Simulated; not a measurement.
# Ni4Sb4S4, r2SCAN: a self-consistent calculation at fixed positions

Program: an electronic-structure code (development build), plane waves with its own PAW datasets. The cell is a known structure type with other elements put in, at an estimated volume. It was generated, and needn't be a real material.

## Input

Lengths are in Å, energies in eV and positions fractional. Keys for the starting density, mixing and convergence are left out.

```yaml
crystal:
  lattice:
    - [5.927554, 0.0, 0.0]
    - [0.0, 5.838936, 0.0]
    - [2.232965, 0.0, 5.490884]
  atoms:
    - { symbol: Ni, position: [0.7, 0.015, 0.3] }
    - { symbol: Ni, position: [0.3, 0.515, 0.2] }
    - { symbol: Ni, position: [0.3, 0.985, 0.7] }
    - { symbol: Ni, position: [0.7, 0.485, 0.8] }
    - { symbol: Sb, position: [0.149, 0.131, 0.132] }
    - { symbol: Sb, position: [0.851, 0.631, 0.368] }
    - { symbol: Sb, position: [0.851, 0.869, 0.868] }
    - { symbol: Sb, position: [0.149, 0.369, 0.632] }
    - { symbol: S, position: [0.644, 0.145, 0.667] }
    - { symbol: S, position: [0.356, 0.645, 0.833] }
    - { symbol: S, position: [0.356, 0.855, 0.333] }
    - { symbol: S, position: [0.644, 0.355, 0.167] }
kpoints:
  mp_grid: { grid: [4, 3, 4], shift: [0.0, 0.5, 0.0] }
magnetization:
  spin_polarized: false
scf:
  occupations: { method: fermi_dirac }
  lower_state_search: "off"
hamiltonian:
  pseudopotentials: { kind: paw }
  xc: r2scan
basis:
  ecutwfc: 500
```

## Result

- Free energy: -53003.0615 eV per cell, -4416.9218 eV per atom (its zero depends on the PAW datasets)
- Energy extrapolated to zero smearing: -53002.9648 eV per cell
- Valence electrons: 156
- k-points at the start of the run: 20
- Spin: not polarised

Electrons near each atom are the smooth valence density's integral over a sphere (radii in Å: Ni 1.38, Sb 1.40, S 1.32). The spheres may overlap, only waves up to 11 Å⁻¹ are summed, and the values aren't ionic charges.

| Atom | Electrons |
|---|---|
| Ni 1 | 18.40 |
| Ni 2 | 18.40 |
| Ni 3 | 18.40 |
| Ni 4 | 18.40 |
| Sb 5 | 13.25 |
| Sb 6 | 13.25 |
| Sb 7 | 13.25 |
| Sb 8 | 13.25 |
| S 9 | 5.63 |
| S 10 | 5.63 |
| S 11 | 5.63 |
| S 12 | 5.63 |

Long-wave Fourier components of the smooth valence density, as the integral over the cell of the density times exp(-iG·r), in electrons:

| h k l | d, Å | Re | Im |
|---|---|---|---|
| 1 0 0 | 5.491 | -2.29 | 0.00 |
| 0 1 1 | 4.000 | -3.49 | 0.00 |
| 0 1 -1 | 4.000 | -3.49 | 0.00 |
| 1 1 0 | 4.000 | -10.7 | 0.00 |
| 1 -1 0 | 4.000 | 10.7 | 0.00 |
| 1 1 1 | 3.761 | 50.9 | 0.00 |
| 1 -1 1 | 3.761 | 50.9 | 0.00 |
| 1 0 2 | 2.938 | -36.3 | 0.00 |
| 0 2 0 | 2.920 | 48.0 | 0.00 |
| 1 1 -1 | 2.879 | -14.3 | 0.00 |
| 1 -1 -1 | 2.879 | -14.3 | 0.00 |
| 0 0 2 | 2.745 | -49.7 | 0.00 |
| 2 0 0 | 2.745 | -54.2 | 0.00 |
| 1 1 2 | 2.624 | -15.7 | 0.00 |

This state isn't known to be the ground state. Spin polarisation was switched off, and a magnetic state may lie much lower.
